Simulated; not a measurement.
# Ge7Sc2Si2, r2SCAN with spin-orbit coupling: a self-consistent calculation at fixed positions

Program: an electronic-structure code (development build), plane waves with its own PAW datasets. The cell is a known structure type with other elements put in, at an estimated volume. It was generated, and needn't be a real material.

## Input

Lengths are in Å, energies in eV and positions fractional. Keys for the starting density, mixing and convergence are left out.

```yaml
crystal:
  lattice:
    - [3.747778, 4.897527, 0.0]
    - [3.747778, -4.897527, 0.0]
    - [1.192857, 0.0, -5.26313]
  atoms:
    - { symbol: Ge, position: [0.3934, 0.0782, 0.7863] }
    - { symbol: Ge, position: [0.9218, 0.6066, 0.2137] }
    - { symbol: Ge, position: [0.6066, 0.9218, 0.2137] }
    - { symbol: Ge, position: [0.0782, 0.3934, 0.7863] }
    - { symbol: Ge, position: [0.0, 0.0, 0.5] }
    - { symbol: Ge, position: [0.3934, 0.3934, 0.2792] }
    - { symbol: Ge, position: [0.6066, 0.6066, 0.7208] }
    - { symbol: Sc, position: [0.30944, 0.69056, 0.0] }
    - { symbol: Sc, position: [0.69056, 0.30944, 0.0] }
    - { symbol: Si, position: [0.22379, 0.22379, 0.59156] }
    - { symbol: Si, position: [0.77621, 0.77621, 0.40844] }
kpoints:
  mp_grid: { grid: [3, 3, 4], shift: [0.0, 0.0, 0.5] }
magnetization:
  noncollinear: true
  spin_orbit: true
scf:
  occupations: { method: cold, width: 0.0597 }
hamiltonian:
  pseudopotentials: { kind: paw_fr }
  xc: r2scan
basis:
  ecutwfc: 500
```

## Result

- Free energy: -35632.5355 eV per cell, -3239.3214 eV per atom (its zero depends on the PAW datasets)
- Energy extrapolated to zero smearing: -35632.5329 eV per cell
- Valence electrons: 128
- k-points at the start of the run: 12
- Spin: spinor wavefunctions, with every site's spin moment under 0.01 μB

Electrons near each atom are the smooth valence density's integral over a sphere (radii in Å: Ge 1.40, Sc 1.40, Si 1.40). The spheres may overlap, only waves up to 11 Å⁻¹ are summed, and the values aren't ionic charges.

| Atom | Electrons |
|---|---|
| Ge 1 | 13.59 |
| Ge 2 | 13.59 |
| Ge 3 | 13.59 |
| Ge 4 | 13.59 |
| Ge 5 | 13.85 |
| Ge 6 | 13.65 |
| Ge 7 | 13.65 |
| Sc 8 | 10.26 |
| Sc 9 | 10.26 |
| Si 10 | 6.32 |
| Si 11 | 6.32 |

Long-wave Fourier components of the smooth valence density, as its integral over the cell times exp(-iG·r), in electrons:

| h k l | d, Å | Re | Im |
|---|---|---|---|
| 0 1 0 | 5.859 | -10.5 | 0.00 |
| 1 0 0 | 5.859 | -10.5 | 0.00 |
| 0 0 1 | 5.263 | 7.79 | 0.00 |
| 1 -1 0 | 4.897 | 9.18 | 0.00 |
| 0 1 1 | 4.314 | -1.42 | 0.00 |
| 1 0 1 | 4.314 | -1.42 | 0.00 |
| 1 1 0 | 3.655 | -15.3 | 0.00 |
| 0 1 -1 | 3.610 | -24.6 | 0.00 |
| 1 0 -1 | 3.610 | -24.6 | 0.00 |
| 1 -1 1 | 3.585 | -32.0 | 0.00 |
| 1 -1 -1 | 3.585 | -32.0 | 0.00 |
| 1 1 1 | 3.372 | 23.7 | 0.00 |
| 1 -2 0 | 2.981 | 3.05 | 0.00 |
| 2 -1 0 | 2.981 | 3.05 | 0.00 |

This state isn't known to be the ground state.
